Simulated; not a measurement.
# In6Co2, PBE: a self-consistent calculation at fixed positions

Program: an electronic-structure code (development build), plane waves with its own PAW datasets. The cell is a known structure type with other elements put in, at an estimated volume. It was generated, and needn't be a real material.

## Input

Lengths are in Å, energies in eV and positions fractional. Keys for the starting density, mixing and convergence are left out.

```yaml
crystal:
  lattice:
    - [2.950667, 5.107878, 0.0]
    - [2.950667, -5.107878, 0.0]
    - [1.96685, 0.0, -5.648014]
  atoms:
    - { symbol: In, position: [0.226, 0.226, 0.781] }
    - { symbol: In, position: [0.774, 0.774, 0.219] }
    - { symbol: In, position: [0.425, 0.075, 0.219] }
    - { symbol: In, position: [0.925, 0.575, 0.781] }
    - { symbol: In, position: [0.575, 0.925, 0.781] }
    - { symbol: In, position: [0.075, 0.425, 0.219] }
    - { symbol: Co, position: [0.167, 0.833, 0.0] }
    - { symbol: Co, position: [0.833, 0.167, 0.0] }
kpoints:
  mp_grid: { grid: [4, 4, 3], shift: [0.0, 0.0, 0.0] }
magnetization:
  spin_polarized: false
scf:
  occupations: { method: gaussian, width: 0.2589 }
  lower_state_search: "off"
hamiltonian:
  pseudopotentials: { kind: paw }
  xc: pbe
basis:
  ecutwfc: 420
```

## Result

- Free energy: -43832.9017 eV per cell, -5479.1127 eV per atom (its zero depends on the PAW datasets)
- Energy extrapolated to zero smearing: -43832.8304 eV per cell
- Valence electrons: 112
- k-points at the start of the run: 17
- Spin: not polarised

Electrons near each atom are the smooth valence density's integral over a sphere (radii in Å: In 1.40, Co 1.39). The spheres may overlap, only waves up to 11 Å⁻¹ are summed, and the values aren't ionic charges.

| Atom | Electrons |
|---|---|
| In 1 | 11.69 |
| In 2 | 11.69 |
| In 3 | 11.71 |
| In 4 | 11.71 |
| In 5 | 11.71 |
| In 6 | 11.71 |
| Co 7 | 17.82 |
| Co 8 | 17.82 |

Long-wave Fourier components of the smooth valence density, as its integral over the cell times exp(-iG·r), in electrons:

| h k l | d, Å | Re | Im |
|---|---|---|---|
| 0 0 1 | 5.648 | 43.8 | 0.00 |
| 1 -1 0 | 5.108 | -19.1 | 0.00 |
| 0 1 0 | 4.892 | 18.2 | 0.00 |
| 1 0 0 | 4.892 | 18.2 | 0.00 |
| 0 1 1 | 4.376 | 16.8 | 0.00 |
| 1 0 1 | 4.376 | 16.8 | 0.00 |
| 1 -1 1 | 3.788 | -14.9 | 0.00 |
| 1 -1 -1 | 3.788 | -14.9 | 0.00 |
| 0 1 -1 | 3.261 | 12.5 | 0.00 |
| 1 0 -1 | 3.261 | 12.5 | 0.00 |
| 1 1 1 | 2.907 | 20.9 | 0.00 |
| 1 -2 0 | 2.906 | -22.8 | 0.00 |
| 2 -1 0 | 2.906 | -22.8 | 0.00 |
| 0 1 2 | 2.824 | 10.7 | 0.00 |

This state isn't known to be the ground state.
